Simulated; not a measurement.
# Ta2In2O8, revPBE: a self-consistent calculation at fixed positions

Program: an electronic-structure code (development build), plane waves with its own PAW datasets. The cell is a known structure type with other elements put in, then strained and with its atoms displaced. It was generated, and needn't be a real material.

## Input

Lengths are in Å, energies in eV and positions fractional. Keys for the starting density, mixing and convergence are left out.

```yaml
crystal:
  lattice:
    - [-0.006939, 3.876374, 0.03895]
    - [6.283044, -1.949338, 0.002741]
    - [2.011192, -0.06697, -6.080705]
  atoms:
    - { symbol: Ta, position: [0.120084, 0.210251, 0.771206] }
    - { symbol: Ta, position: [0.894621, 0.787061, 0.230165] }
    - { symbol: In, position: [0.189826, 0.396643, 0.188319] }
    - { symbol: In, position: [0.773855, 0.586989, 0.824681] }
    - { symbol: O, position: [0.145654, 0.278311, 0.480775] }
    - { symbol: O, position: [0.882615, 0.721851, 0.524574] }
    - { symbol: O, position: [0.258969, 0.53354, 0.854966] }
    - { symbol: O, position: [0.772153, 0.489584, 0.148267] }
    - { symbol: O, position: [0.048467, 0.11378, 0.127061] }
    - { symbol: O, position: [0.948992, 0.882749, 0.85254] }
    - { symbol: O, position: [0.625161, 0.271241, 0.81032] }
    - { symbol: O, position: [0.36122, 0.724977, 0.202891] }
kpoints:
  mp_grid: { grid: [5, 3, 3], shift: [0.5, 0.5, 0.0] }
magnetization:
  spin_polarized: false
scf:
  occupations: { method: fermi_dirac }
  lower_state_search: "off"
hamiltonian:
  pseudopotentials: { kind: paw }
  xc: revpbe
basis:
  ecutwfc: 420
```

## Result

- Free energy: -35641.0101 eV per cell, -2970.0842 eV per atom (its zero depends on the PAW datasets)
- Energy extrapolated to zero smearing: -35641.0101 eV per cell
- Valence electrons: 100
- k-points at the start of the run: 23
- Spin: not polarised

Electrons near each atom are the smooth valence density's integral over a sphere (radii in Å: Ta 1.40, In 1.40, O 0.95). The spheres may overlap, only waves up to 11 Å⁻¹ are summed, and the values aren't ionic charges.

| Atom | Electrons |
|---|---|
| Ta 1 | 12.05 |
| Ta 2 | 11.99 |
| In 3 | 12.94 |
| In 4 | 12.99 |
| O 5 | 5.98 |
| O 6 | 5.91 |
| O 7 | 5.92 |
| O 8 | 5.97 |
| O 9 | 5.87 |
| O 10 | 5.83 |
| O 11 | 5.88 |
| O 12 | 5.86 |

Long-wave Fourier components of the smooth valence density, as the integral over the cell of the density times exp(-iG·r), in electrons:

| h k l | d, Å | Re | Im |
|---|---|---|---|
| 0 0 1 | 6.087 | 18.6 | 0.08 |
| 0 1 0 | 5.969 | -19.4 | 0.08 |
| 0 1 1 | 5.133 | 3.80 | 0.23 |
| 0 1 -1 | 3.723 | -13.5 | -0.65 |
| 1 0 0 | 3.690 | 26.4 | -0.94 |
| 1 -1 0 | 3.683 | 25.6 | -1.06 |
| 1 -1 -1 | 3.325 | -8.51 | -2.17 |
| 1 0 1 | 3.268 | -6.55 | -1.27 |
| 0 1 2 | 3.134 | 3.81 | -1.70 |
| 0 2 1 | 3.085 | 24.7 | -0.72 |
| 1 0 -1 | 3.053 | 7.50 | 3.56 |
| 0 0 2 | 3.043 | -24.6 | 1.09 |
| 1 -1 1 | 3.002 | 9.29 | 1.90 |
| 0 2 0 | 2.984 | -13.2 | -1.05 |

This state isn't known to be the ground state.
